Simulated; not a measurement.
# Mg4F11OK4, r2SCAN: a self-consistent calculation at fixed positions

Program: an electronic-structure code (development build), plane waves with its own PAW datasets. The cell is a crystal's, with a point defect. It was generated, and needn't be a real material.

## Input

Lengths are in Å, energies in eV and positions fractional. Keys for the starting density, mixing and convergence are left out.

```yaml
crystal:
  lattice:
    - [4.00348386, 4.00348386, 0.0]
    - [-4.00348386, 4.00348386, 0.0]
    - [0.0, 0.0, 8.00696772]
  atoms:
    - { symbol: Mg, position: [0.0, 0.0, 0.0] }
    - { symbol: Mg, position: [0.0, 0.0, 0.5] }
    - { symbol: Mg, position: [0.5, 0.5, 0.0] }
    - { symbol: Mg, position: [0.5, 0.5, 0.5] }
    - { symbol: F, position: [0.25, 0.75, 0.0] }
    - { symbol: F, position: [0.25, 0.75, 0.5] }
    - { symbol: F, position: [0.75, 0.25, 0.0] }
    - { symbol: F, position: [0.75, 0.25, 0.5] }
    - { symbol: F, position: [0.25, 0.25, 0.0] }
    - { symbol: F, position: [0.25, 0.25, 0.5] }
    - { symbol: F, position: [0.75, 0.75, 0.0] }
    - { symbol: F, position: [0.75, 0.75, 0.5] }
    - { symbol: F, position: [0.0, 0.0, 0.25] }
    - { symbol: F, position: [0.0, 0.0, 0.75] }
    - { symbol: F, position: [0.5, 0.5, 0.25] }
    - { symbol: O, position: [0.5, 0.5, 0.75], spin: 1.0 }
    - { symbol: K, position: [0.5, 0.0, 0.25] }
    - { symbol: K, position: [0.5, 0.0, 0.75] }
    - { symbol: K, position: [0.0, 0.5, 0.25] }
    - { symbol: K, position: [0.0, 0.5, 0.75] }
kpoints:
  mp_grid: { grid: [3, 3, 3], shift: [0.0, 0.0, 0.5] }
magnetization:
  spin_polarized: true
scf:
  occupations: { method: fermi_dirac, width: 0.0249 }
hamiltonian:
  pseudopotentials: { kind: paw }
  xc: r2scan
basis:
  ecutwfc: 500
```

## Result

- Free energy: -23384.2900 eV per cell, -1169.2145 eV per atom (its zero depends on the PAW datasets)
- Energy extrapolated to zero smearing: -23384.2900 eV per cell
- Valence electrons: 159
- k-points at the start of the run: 14 (the crystal's symmetry wasn't imposed)
- Spin: collinear
- Total spin moment of the cell: about 1.0 μB

Electrons near each atom are the smooth valence density's integral over a sphere (radii in Å: Mg 1.40, F 0.96, O 0.95, K 1.40). The spheres may overlap, only waves up to 11 Å⁻¹ are summed, and the values aren't ionic charges. The spin moments are the program's own, from other spheres that don't overlap.

| Atom | Electrons | Spin moment, μB |
|---|---|---|
| Mg 1 | 9.81 | 0.00 |
| Mg 2 | 9.81 | 0.00 |
| Mg 3 | 9.87 | 0.00 |
| Mg 4 | 9.87 | 0.00 |
| F 5 | 6.78 | 0.01 |
| F 6 | 6.78 | 0.01 |
| F 7 | 6.78 | 0.01 |
| F 8 | 6.78 | 0.01 |
| F 9 | 6.78 | 0.00 |
| F 10 | 6.78 | 0.00 |
| F 11 | 6.78 | 0.00 |
| F 12 | 6.78 | 0.00 |
| F 13 | 6.78 | 0.00 |
| F 14 | 6.78 | 0.00 |
| F 15 | 6.78 | 0.00 |
| O 16 | 5.50 | 0.79 |
| K 17 | 7.83 | 0.00 |
| K 18 | 7.84 | 0.00 |
| K 19 | 7.83 | 0.00 |
| K 20 | 7.84 | 0.00 |

Long-wave Fourier components of the smooth valence density, as its integral over the cell times exp(-iG·r), in electrons:

| h k l | d, Å | Re | Im |
|---|---|---|---|
| 0 0 1 | 8.007 | 0.00 | -1.04 |
| 0 1 0 | 5.662 | 1.03 | 0.00 |
| 1 0 0 | 5.662 | 1.03 | 0.00 |
| 0 1 1 | 4.623 | 0.00 | 1.06 |
| 0 1 -1 | 4.623 | 0.00 | -1.06 |
| 1 0 1 | 4.623 | 0.00 | 1.06 |
| 1 0 -1 | 4.623 | 0.00 | -1.06 |
| 0 0 2 | 4.003 | 32.5 | 0.00 |
| 1 1 0 | 4.003 | 30.2 | 0.00 |
| 1 -1 0 | 4.003 | 30.4 | 0.00 |
| 1 1 1 | 3.581 | 0.00 | -1.16 |
| 1 1 -1 | 3.581 | 0.00 | 1.16 |
| 1 -1 1 | 3.581 | 0.00 | -0.98 |
| 1 -1 -1 | 3.581 | 0.00 | 0.98 |

This state isn't known to be the ground state.
